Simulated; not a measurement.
# Pd4Ge4, a composed functional: a self-consistent calculation at fixed positions

Program: an electronic-structure code (development build), plane waves with its own PAW datasets. The cell is a known structure type with other elements put in, at an estimated volume. It was generated, and needn't be a real material.

## Input

Lengths are in Å, energies in eV and positions fractional. Keys for the starting density, mixing and convergence are left out.

```yaml
crystal:
  lattice:
    - [5.598418, 0.0, 0.0]
    - [0.0, 3.619051, 0.0]
    - [0.0, 0.0, 5.955722]
  atoms:
    - { symbol: Pd, position: [0.9995, 0.25, 0.1908] }
    - { symbol: Pd, position: [0.5005, 0.75, 0.6908] }
    - { symbol: Pd, position: [0.4995, 0.25, 0.3092] }
    - { symbol: Pd, position: [0.0005, 0.75, 0.8092] }
    - { symbol: Ge, position: [0.185, 0.25, 0.59] }
    - { symbol: Ge, position: [0.315, 0.75, 0.09] }
    - { symbol: Ge, position: [0.685, 0.25, 0.91] }
    - { symbol: Ge, position: [0.815, 0.75, 0.41] }
kpoints:
  mp_grid: { grid: [3, 5, 3], shift: [0.5, 0.0, 0.0] }
magnetization:
  spin_polarized: false
scf:
  occupations: { method: cold, width: 0.0452 }
  lower_state_search: "off"
hamiltonian:
  pseudopotentials: { kind: paw }
  xc: { exchange: r2scan, correlation: pbe }
basis:
  ecutwfc: 500
```

## Result

- Free energy: -45153.5471 eV per cell, -5644.1934 eV per atom (its zero depends on the PAW datasets)
- Energy extrapolated to zero smearing: -45153.5466 eV per cell
- Valence electrons: 128
- k-points at the start of the run: 12
- Spin: not polarised

Electrons near each atom are the smooth valence density's integral over a sphere (radii in Å: Pd 1.40, Ge 1.40). The spheres may overlap, only waves up to 11 Å⁻¹ are summed, and the values aren't ionic charges.

| Atom | Electrons |
|---|---|
| Pd 1 | 17.69 |
| Pd 2 | 17.69 |
| Pd 3 | 17.69 |
| Pd 4 | 17.69 |
| Ge 5 | 13.25 |
| Ge 6 | 13.25 |
| Ge 7 | 13.25 |
| Ge 8 | 13.25 |

Long-wave Fourier components of the smooth valence density, as its integral over the cell times exp(-iG·r), in electrons:

| h k l | d, Å | Re | Im |
|---|---|---|---|
| 1 0 1 | 4.079 | 5.48 | 0.00 |
| 1 0 -1 | 4.079 | 5.48 | 0.00 |
| 0 1 1 | 3.093 | -23.5 | 0.00 |
| 0 1 -1 | 3.093 | 23.5 | 0.00 |
| 0 0 2 | 2.978 | -17.8 | 0.00 |
| 2 0 0 | 2.799 | 18.7 | 0.00 |
| 1 1 1 | 2.707 | 28.2 | 0.00 |
| 1 1 -1 | 2.707 | 28.2 | 0.00 |
| 1 -1 1 | 2.707 | -28.2 | 0.00 |
| 1 -1 -1 | 2.707 | -28.2 | 0.00 |
| 1 0 2 | 2.629 | -29.4 | 0.00 |
| 1 0 -2 | 2.629 | 29.4 | 0.00 |
| 2 0 1 | 2.533 | 13.9 | 0.00 |
| 2 0 -1 | 2.533 | -13.9 | 0.00 |

This state isn't known to be the ground state.
